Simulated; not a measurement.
# Si2Pt2Th, a composed functional: a self-consistent calculation at fixed positions

Program: an electronic-structure code (development build), plane waves with its own PAW datasets. The cell matches entry 1538199 of the Crystallography Open Database, at 1.017 times its volume per atom.

## Input

Lengths are in Å, energies in eV and positions fractional. Keys for the starting density, mixing and convergence are left out.

```yaml
crystal:
  lattice:
    - [0.0, 4.27929, 0.0]
    - [4.27929, 0.0, 0.0]
    - [2.139645, 2.139645, -4.920012]
  atoms:
    - { symbol: Si, position: [0.375, 0.375, 0.25] }
    - { symbol: Si, position: [0.625, 0.625, 0.75] }
    - { symbol: Pt, position: [0.75, 0.25, 0.5] }
    - { symbol: Pt, position: [0.25, 0.75, 0.5] }
    - { symbol: Th, position: [0.0, 0.0, 0.0] }
kpoints:
  mp_grid: { grid: [5, 5, 4], shift: [0.5, 0.5, 0.0] }
magnetization:
  spin_polarized: false
scf:
  occupations: { method: fermi_dirac, width: 0.117 }
  lower_state_search: "off"
hamiltonian:
  pseudopotentials: { kind: paw }
  xc: { exchange: { b88: 0.41, pbe: 0.59 }, correlation: pbe }
basis:
  ecutwfc: 420
```

## Result

- Free energy: -39612.6459 eV per cell, -7922.5292 eV per atom (its zero depends on the PAW datasets)
- Energy extrapolated to zero smearing: -39612.5969 eV per cell
- Valence electrons: 56
- k-points at the start of the run: 33
- Spin: not polarised

Electrons near each atom are the smooth valence density's integral over a sphere (radii in Å: Si 1.40, Pt 1.40, Th 1.40). The spheres may overlap, only waves up to 11 Å⁻¹ are summed, and the values aren't ionic charges.

| Atom | Electrons |
|---|---|
| Si 1 | 3.78 |
| Si 2 | 3.78 |
| Pt 3 | 17.25 |
| Pt 4 | 17.25 |
| Th 5 | 8.51 |

Long-wave Fourier components of the smooth valence density, as its integral over the cell times exp(-iG·r), in electrons:

| h k l | d, Å | Re | Im |
|---|---|---|---|
| 0 0 1 | 4.920 | -21.9 | 0.00 |
| 0 1 0 | 3.924 | 3.20 | 0.00 |
| 0 1 1 | 3.924 | 3.20 | 0.00 |
| 1 0 0 | 3.924 | 3.20 | 0.00 |
| 1 0 1 | 3.924 | 3.20 | 0.00 |
| 1 1 1 | 3.026 | -15.9 | 0.00 |
| 1 -1 0 | 3.026 | -15.9 | 0.00 |
| 0 1 2 | 2.603 | 3.56 | 0.00 |
| 0 1 -1 | 2.603 | 3.56 | 0.00 |
| 1 0 2 | 2.603 | 3.56 | 0.00 |
| 1 0 -1 | 2.603 | 3.56 | 0.00 |
| 1 1 0 | 2.578 | 21.1 | 0.00 |
| 1 1 2 | 2.578 | 21.1 | 0.00 |
| 1 -1 1 | 2.578 | 21.1 | 0.00 |

This state isn't known to be the ground state.
